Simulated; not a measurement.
# F3FeMn, r2SCAN +U: a self-consistent calculation at fixed positions

Program: an electronic-structure code (development build), plane waves with its own PAW datasets. The cell is a known structure type with other elements put in, then strained and with its atoms displaced. It was generated, and needn't be a real material.

## Input

Lengths are in Å, energies in eV and positions fractional. Keys for the starting density, mixing and convergence are left out.

```yaml
crystal:
  lattice:
    - [3.733668, -0.16528, 0.011028]
    - [-0.16528, 3.71483, 0.110095]
    - [0.011028, 0.110095, 3.702266]
  atoms:
    - { symbol: F, position: [0.47742, 0.996692, 0.049694] }
    - { symbol: F, position: [0.004508, 0.505202, 0.00217] }
    - { symbol: F, position: [0.000865, 0.95761, 0.485584] }
    - { symbol: Fe, position: [0.545618, 0.50324, 0.452539], spin: 4.0 }
    - { symbol: Mn, position: [0.98094, 0.955652, 0.967355], spin: 4.5 }
kpoints:
  mp_grid: { grid: [5, 5, 5], shift: [0.5, 0.0, 0.0] }
magnetization:
  spin_polarized: true
scf:
  occupations: { method: methfessel_paxton, width: 0.041 }
hamiltonian:
  pseudopotentials: { kind: paw }
  xc: r2scan
  hubbard:
    projectors: all-electron-ortho-atomic
    sites:
      - { species: Fe, l: d, u_eff: 4.45 }
      - { species: Mn, l: d, u_eff: 2.75 }
      - { species: F, l: p, u_eff: 0.0 }
    v: [{ species: [Fe, F], l: [d, p], v: 1.23, r_cut: 2.759 }]
basis:
  ecutwfc: 500
```

## Result

- Free energy: -10815.7150 eV per cell, -2163.1430 eV per atom (its zero depends on the PAW datasets)
- Energy extrapolated to zero smearing: -10815.7151 eV per cell
- Valence electrons: 52
- k-points at the start of the run: 63
- Spin: collinear
- Total spin moment of the cell: about 8.0 μB

Electrons near each atom are the smooth valence density's integral over a sphere (radii in Å: F 0.96, Fe 1.40, Mn 1.40). The spheres may overlap, only waves up to 11 Å⁻¹ are summed, and the values aren't ionic charges. The spin moments are the program's own, from other spheres that don't overlap.

| Atom | Electrons | Spin moment, μB |
|---|---|---|
| F 1 | 6.86 | 0.12 |
| F 2 | 6.92 | 0.10 |
| F 3 | 6.89 | 0.09 |
| Fe 4 | 15.06 | 2.73 |
| Mn 5 | 16.33 | 3.57 |

Long-wave Fourier components of the smooth valence density, as its integral over the cell times exp(-iG·r), in electrons:

| h k l | d, Å | Re | Im |
|---|---|---|---|
| 1 0 0 | 3.723 | 5.28 | 3.93 |
| 0 1 0 | 3.699 | 4.14 | 5.32 |
| 0 0 1 | 3.697 | 4.86 | -3.85 |
| 1 -1 0 | 2.749 | 15.0 | -6.52 |
| 0 1 1 | 2.697 | 14.0 | 4.46 |
| 1 0 1 | 2.636 | 14.7 | 3.40 |
| 1 0 -1 | 2.610 | 13.8 | -8.49 |
| 0 1 -1 | 2.540 | 14.1 | -1.75 |
| 1 1 0 | 2.514 | 13.4 | 1.21 |
| 1 -1 -1 | 2.246 | -13.0 | 1.70 |
| 1 -1 1 | 2.168 | -14.0 | 1.76 |
| 1 1 1 | 2.127 | -15.0 | 4.17 |
| 1 1 -1 | 2.035 | -11.4 | 4.18 |
| 2 0 0 | 1.861 | 24.6 | -1.88 |

This state isn't known to be the ground state.
